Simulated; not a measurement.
# CuCoP2Se7, PBE with spin-orbit coupling: a self-consistent calculation at fixed positions

Program: an electronic-structure code (development build), plane waves with its own PAW datasets. The cell is a known structure type with other elements put in, at an estimated volume, with no exact symmetry. It was generated, and needn't be a real material.

## Input

Lengths are in Å, energies in eV and positions fractional. Keys for the starting density, mixing and convergence are left out.

```yaml
crystal:
  lattice:
    - [2.178527, -5.293937, 0.0]
    - [3.328054, 2.647332, 5.264038]
    - [-3.298791, -2.646605, 5.264038]
  atoms:
    - { symbol: Cu, position: [0.7229, 0.9193, 0.5309] }
    - { symbol: Co, position: [0.7262, 0.2909, 0.905] }
    - { symbol: P, position: [0.312, 0.403, 0.425] }
    - { symbol: P, position: [0.134, 0.809, 0.019] }
    - { symbol: Se, position: [0.005, 0.249, 0.598] }
    - { symbol: Se, position: [0.481, 0.265, 0.261] }
    - { symbol: Se, position: [0.507, 0.54, 0.583] }
    - { symbol: Se, position: [0.222, 0.533, 0.15] }
    - { symbol: Se, position: [0.447, 0.995, 0.846] }
    - { symbol: Se, position: [0.963, 0.659, 0.87] }
    - { symbol: Se, position: [0.94, 0.973, 0.145] }
kpoints:
  mp_grid: { grid: [4, 3, 3], shift: [0.0, 0.5, 0.0] }
magnetization:
  noncollinear: true
  spin_orbit: true
scf:
  occupations: { method: cold, width: 0.1111 }
hamiltonian:
  pseudopotentials: { kind: paw_fr }
  xc: pbe
basis:
  ecutwfc: 420
```

## Result

- Free energy: -51536.9448 eV per cell, -4685.1768 eV per atom (its zero depends on the PAW datasets)
- Energy extrapolated to zero smearing: -51536.9459 eV per cell
- Valence electrons: 158
- k-points at the start of the run: 19
- Spin: spinor wavefunctions, with every site's spin moment under 0.01 μB

Electrons near each atom are the smooth valence density's integral over a sphere (radii in Å: Cu 1.40, Co 1.39, P 1.39, Se 1.40). The spheres may overlap, only waves up to 11 Å⁻¹ are summed, and the values aren't ionic charges.

| Atom | Electrons |
|---|---|
| Cu 1 | 18.17 |
| Co 2 | 16.29 |
| P 3 | 7.20 |
| P 4 | 6.96 |
| Se 5 | 15.49 |
| Se 6 | 15.63 |
| Se 7 | 15.41 |
| Se 8 | 15.61 |
| Se 9 | 15.36 |
| Se 10 | 15.59 |
| Se 11 | 15.41 |

Long-wave Fourier components of the smooth valence density, as its integral over the cell times exp(-iG·r), in electrons:

| h k l | d, Å | Re | Im |
|---|---|---|---|
| 0 1 0 | 6.449 | 1.16 | -12.4 |
| 0 0 1 | 6.433 | 6.14 | 10.5 |
| 1 0 0 | 5.496 | -2.21 | 14.7 |
| 0 1 1 | 5.264 | -5.37 | 7.98 |
| 1 -1 0 | 4.730 | 0.68 | 10.5 |
| 1 0 1 | 4.729 | -3.42 | -8.86 |
| 0 1 -1 | 4.071 | 5.24 | 1.60 |
| 1 -1 1 | 3.823 | -31.8 | -58.0 |
| 1 1 1 | 3.805 | 41.3 | -0.52 |
| 1 -1 -1 | 3.798 | -37.4 | -14.0 |
| 1 1 0 | 3.791 | 7.30 | 33.5 |
| 1 0 -1 | 3.784 | 33.3 | -8.61 |
| 0 2 1 | 3.226 | 4.17 | -16.4 |
| 0 2 0 | 3.225 | 11.0 | 8.47 |

A later search on this cell and these settings reached a state 35 meV per atom lower, so the state above isn't the ground state.
